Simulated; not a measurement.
# Li2GeAuO, r2SCAN: a self-consistent calculation at fixed positions

Program: an electronic-structure code (development build), plane waves with its own PAW datasets. The cell is a crystal's, with a point defect. It was generated, and needn't be a real material.

## Input

Lengths are in Å, energies in eV and positions fractional. Keys for the starting density, mixing and convergence are left out.

```yaml
crystal:
  lattice:
    - [-0.000604, 3.281536, 3.312855]
    - [3.293997, 0.016711, 3.29554]
    - [3.312683, 3.282907, -0.001975]
  atoms:
    - { symbol: Li, position: [0.282241, 0.298997, 0.246688] }
    - { symbol: Li, position: [0.578195, 0.473351, 0.443404] }
    - { symbol: Ge, position: [0.037632, 0.964998, 0.976478] }
    - { symbol: Au, position: [0.76507, 0.731641, 0.736924] }
    - { symbol: O, position: [0.336712, 0.131136, 0.656723] }
kpoints:
  mp_grid: { grid: [5, 5, 5], shift: [0.5, 0.5, 0.5] }
magnetization:
  spin_polarized: false
scf:
  occupations: { method: fermi_dirac }
  lower_state_search: "off"
hamiltonian:
  pseudopotentials: { kind: paw }
  xc: r2scan
basis:
  ecutwfc: 500
```

## Result

- Free energy: -18444.3171 eV per cell, -3688.8634 eV per atom (its zero depends on the PAW datasets)
- Energy extrapolated to zero smearing: -18444.2917 eV per cell
- Valence electrons: 45
- k-points at the start of the run: 63
- Spin: not polarised

Electrons near each atom are the smooth valence density's integral over a sphere (radii in Å: Li 1.40, Ge 1.40, Au 1.40, O 0.95). The spheres may overlap, only waves up to 11 Å⁻¹ are summed, and the values aren't ionic charges.

| Atom | Electrons |
|---|---|
| Li 1 | 3.38 |
| Li 2 | 2.87 |
| Ge 3 | 13.88 |
| Au 4 | 18.01 |
| O 5 | 5.99 |

Long-wave Fourier components of the smooth valence density, as its integral over the cell times exp(-iG·r), in electrons:

| h k l | d, Å | Re | Im |
|---|---|---|---|
| 0 0 1 | 3.812 | 4.94 | 16.8 |
| 1 0 0 | 3.810 | 7.09 | 6.05 |
| 1 1 1 | 3.809 | 14.7 | -14.3 |
| 0 1 0 | 3.784 | 9.50 | 10.1 |
| 1 1 0 | 3.305 | -6.94 | -0.84 |
| 0 1 1 | 3.304 | -2.06 | 7.27 |
| 1 0 1 | 3.274 | 2.15 | -0.31 |
| 1 0 -1 | 2.343 | 17.5 | -2.67 |
| 1 1 2 | 2.332 | 20.1 | 7.29 |
| 2 1 1 | 2.331 | 16.1 | -3.41 |
| 1 2 1 | 2.330 | 18.8 | 0.25 |
| 0 1 -1 | 2.321 | 16.3 | -0.37 |
| 1 -1 0 | 2.319 | 20.0 | -9.86 |
| 2 1 0 | 1.996 | 7.59 | -3.56 |

This state isn't known to be the ground state.
